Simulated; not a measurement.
# BiCm, PBE: a self-consistent calculation at fixed positions

Program: an electronic-structure code (development build), plane waves with its own PAW datasets. The cell is strained, with displaced atoms. It was generated, and needn't be a real material.

## Input

Lengths are in Å, energies in eV and positions fractional. Keys for the starting density, mixing and convergence are left out.

```yaml
crystal:
  lattice:
    - [-0.028174, 3.186157, 3.216047]
    - [3.187616, 0.00537, 3.182503]
    - [3.198156, 3.163153, -0.00517]
  atoms:
    - { symbol: Bi, position: [0.028352, 0.942382, 0.047578] }
    - { symbol: Cm, position: [0.50033, 0.496759, 0.521346] }
kpoints:
  mp_grid: { grid: [5, 5, 5], shift: [0.5, 0.0, 0.0] }
magnetization:
  spin_polarized: false
scf:
  occupations: { method: fermi_dirac, width: 0.0377 }
  lower_state_search: "off"
hamiltonian:
  pseudopotentials: { kind: paw }
  xc: pbe
basis:
  ecutwfc: 420
```

## Result

- Free energy: -28587.0187 eV per cell, -14293.5093 eV per atom (its zero depends on the PAW datasets)
- Energy extrapolated to zero smearing: -28586.9279 eV per cell
- Valence electrons: 33
- k-points at the start of the run: 63
- Spin: not polarised

Electrons near each atom are the smooth valence density's integral over a sphere (radii in Å: Bi 1.40, Cm 1.40). The spheres may overlap, only waves up to 11 Å⁻¹ are summed, and the values aren't ionic charges.

| Atom | Electrons |
|---|---|
| Bi 1 | 13.03 |
| Cm 2 | 15.46 |

Long-wave Fourier components of the smooth valence density, as its integral over the cell times exp(-iG·r), in electrons:

| h k l | d, Å | Re | Im |
|---|---|---|---|
| 1 0 0 | 3.720 | -2.05 | -1.71 |
| 0 0 1 | 3.684 | -2.21 | -1.31 |
| 1 1 1 | 3.677 | -1.87 | 0.22 |
| 0 1 0 | 3.668 | -2.50 | 3.19 |
| 0 1 1 | 3.207 | 18.6 | -0.63 |
| 1 1 0 | 3.202 | 18.5 | 1.74 |
| 1 0 1 | 3.172 | 17.5 | -5.22 |
| 1 0 -1 | 2.280 | 12.2 | 1.56 |
| 2 1 1 | 2.263 | 11.9 | -2.35 |
| 1 -1 0 | 2.261 | 11.4 | -2.90 |
| 1 2 1 | 2.252 | 11.9 | 0.65 |
| 1 1 2 | 2.249 | 11.4 | -3.80 |
| 0 1 -1 | 2.243 | 10.8 | 4.27 |
| 1 -1 -1 | 1.942 | -1.30 | -1.57 |

This state isn't known to be the ground state.
